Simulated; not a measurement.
# ReN2F6SbNiTb, PBE: a self-consistent calculation at fixed positions

Program: an electronic-structure code (development build), plane waves with its own PAW datasets. The cell is a stack of two films. It was generated, and needn't be a real material.

## Input

Lengths are in Å, energies in eV and positions fractional. Keys for the starting density, mixing and convergence are left out.

```yaml
crystal:
  lattice:
    - [6.225971, 0.029934, -0.084795]
    - [-0.022202, -4.721512, -0.044076]
    - [-0.113643, 0.079645, 8.190134]
  atoms:
    - { symbol: Re, position: [0.192448, 0.563489, 0.306807] }
    - { symbol: "N", position: [0.680137, 0.279311, 0.524731] }
    - { symbol: "N", position: [0.689279, 0.867998, 0.109677] }
    - { symbol: F, position: [0.445102, 0.796423, 0.409114] }
    - { symbol: F, position: [0.95673, 0.77509, 0.417955] }
    - { symbol: F, position: [0.203558, 0.793044, 0.119322] }
    - { symbol: F, position: [0.186991, 0.336822, 0.51466] }
    - { symbol: F, position: [0.41042, 0.335785, 0.220458] }
    - { symbol: F, position: [0.953221, 0.339732, 0.220359] }
    - { symbol: Sb, position: [0.172609, 0.66554, 0.81371] }
    - { symbol: Ni, position: [0.431438, 0.175208, 0.81542] }
    - { symbol: Tb, position: [0.66184, 0.668405, 0.801094] }
kpoints:
  mp_grid: { grid: [3, 4, 3], shift: [0.0, 0.0, 0.5] }
magnetization:
  spin_polarized: false
scf:
  occupations: { method: fermi_dirac }
  lower_state_search: "off"
hamiltonian:
  pseudopotentials: { kind: paw }
  xc: pbe
basis:
  ecutwfc: 420
```

## Result

- Free energy: -38734.5923 eV per cell, -3227.8827 eV per atom (its zero depends on the PAW datasets)
- Energy extrapolated to zero smearing: -38733.9321 eV per cell
- Valence electrons: 119
- k-points at the start of the run: 19
- Spin: not polarised

Electrons near each atom are the smooth valence density's integral over a sphere (radii in Å: Re 1.40, N 1.02, F 0.96, Sb 1.40, Ni 1.38, Tb 1.40). The spheres may overlap, only waves up to 11 Å⁻¹ are summed, and the values aren't ionic charges.

| Atom | Electrons |
|---|---|
| Re 1 | 13.92 |
| N 2 | 4.10 |
| N 3 | 4.13 |
| F 4 | 6.60 |
| F 5 | 6.62 |
| F 6 | 6.69 |
| F 7 | 6.63 |
| F 8 | 6.66 |
| F 9 | 6.64 |
| Sb 10 | 12.90 |
| Ni 11 | 17.14 |
| Tb 12 | 16.78 |

Long-wave Fourier components of the smooth valence density, as its integral over the cell times exp(-iG·r), in electrons:

| h k l | d, Å | Re | Im |
|---|---|---|---|
| 0 0 1 | 8.187 | 0.95 | 5.48 |
| 1 0 0 | 6.224 | -11.7 | -22.1 |
| 1 0 -1 | 5.022 | 1.51 | 22.2 |
| 1 0 1 | 4.890 | -18.0 | -18.6 |
| 0 1 0 | 4.721 | -19.5 | 14.4 |
| 0 1 -1 | 4.124 | 6.57 | -0.78 |
| 0 0 2 | 4.093 | -31.6 | 28.3 |
| 0 1 1 | 4.056 | 4.22 | 9.34 |
| 1 -1 0 | 3.779 | -7.29 | -3.36 |
| 1 1 0 | 3.743 | -14.3 | 19.2 |
| 1 0 -2 | 3.464 | 1.98 | 16.3 |
| 1 1 -1 | 3.446 | -4.51 | 11.1 |
| 1 -1 -1 | 3.433 | -19.0 | -19.5 |
| 1 -1 1 | 3.429 | 19.6 | 1.45 |

This state isn't known to be the ground state.
